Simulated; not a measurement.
# Pt4Dy2Si4, r2SCAN: a self-consistent calculation at fixed positions

Program: an electronic-structure code (development build), plane waves with its own PAW datasets. The cell matches entry 1525173 of the Crystallography Open Database, at 1.009 times its volume per atom.

## Input

Lengths are in Å, energies in eV and positions fractional. Keys for the starting density, mixing and convergence are left out.

```yaml
crystal:
  lattice:
    - [0.0, 4.16462653, 0.0]
    - [2.08231327, -2.08231327, 4.91991646]
    - [-4.16462653, 0.0, 9.83983292]
  atoms:
    - { symbol: Pt, position: [0.125, 0.25, 0.625] }
    - { symbol: Pt, position: [0.625, 0.25, 0.125] }
    - { symbol: Pt, position: [0.375, 0.75, 0.875] }
    - { symbol: Pt, position: [0.875, 0.75, 0.375] }
    - { symbol: Dy, position: [0.0, 0.0, 0.0], spin: 5.0 }
    - { symbol: Dy, position: [0.5, 0.0, 0.5], spin: -5.0 }
    - { symbol: Si, position: [0.1875, 0.375, 0.1875] }
    - { symbol: Si, position: [0.6875, 0.375, 0.6875] }
    - { symbol: Si, position: [0.3125, 0.625, 0.3125] }
    - { symbol: Si, position: [0.8125, 0.625, 0.8125] }
kpoints:
  mp_grid: { grid: [5, 5, 3], shift: [0.0, 0.0, 0.0] }
magnetization:
  spin_polarized: true
scf:
  occupations: { method: fermi_dirac }
hamiltonian:
  pseudopotentials: { kind: paw }
  xc: r2scan
basis:
  ecutwfc: 500
```

## Result

- Free energy: -73950.5732 eV per cell, -7395.0573 eV per atom (its zero depends on the PAW datasets)
- Energy extrapolated to zero smearing: -73950.4531 eV per cell
- Valence electrons: 128
- k-points at the start of the run: 24
- Spin: collinear
- Total spin moment of the cell: about 0.0 μB

Electrons near each atom are the smooth valence density's integral over a sphere (radii in Å: Pt 1.40, Dy 1.40, Si 1.40). The spheres may overlap, only waves up to 11 Å⁻¹ are summed, and the values aren't ionic charges. The spin moments are the program's own, from other spheres that don't overlap.

| Atom | Electrons | Spin moment, μB |
|---|---|---|
| Pt 1 | 17.34 | -0.01 |
| Pt 2 | 17.34 | 0.01 |
| Pt 3 | 17.34 | 0.01 |
| Pt 4 | 17.34 | -0.01 |
| Dy 5 | 17.75 | 4.76 |
| Dy 6 | 17.75 | -4.76 |
| Si 7 | 3.89 | 0.00 |
| Si 8 | 3.89 | 0.00 |
| Si 9 | 3.89 | 0.00 |
| Si 10 | 3.89 | 0.00 |

Long-wave Fourier components of the smooth valence density, as its integral over the cell times exp(-iG·r), in electrons:

| h k l | d, Å | Re | Im |
|---|---|---|---|
| 0 1 2 | 4.920 | -26.4 | 0.00 |
| 0 1 0 | 3.835 | 24.0 | 0.00 |
| 0 0 2 | 3.835 | 24.0 | 0.00 |
| 1 -1 -1 | 3.835 | 24.0 | 0.00 |
| 1 0 1 | 3.835 | 24.0 | 0.00 |
| 1 0 -1 | 2.945 | -14.1 | 0.00 |
| 1 -1 1 | 2.945 | -14.1 | 0.00 |
| 0 2 2 | 2.577 | 23.9 | 0.00 |
| 0 1 4 | 2.577 | 23.9 | 0.00 |
| 1 1 3 | 2.577 | 23.9 | 0.00 |
| 1 -2 -3 | 2.577 | 23.9 | 0.00 |
| 1 1 1 | 2.527 | 58.1 | 0.00 |
| 1 -2 -1 | 2.527 | 58.1 | 0.00 |
| 1 0 3 | 2.527 | 58.1 | 0.00 |

This state isn't known to be the ground state. An open f shell has many self-consistent states, and a run often ends in a higher one.
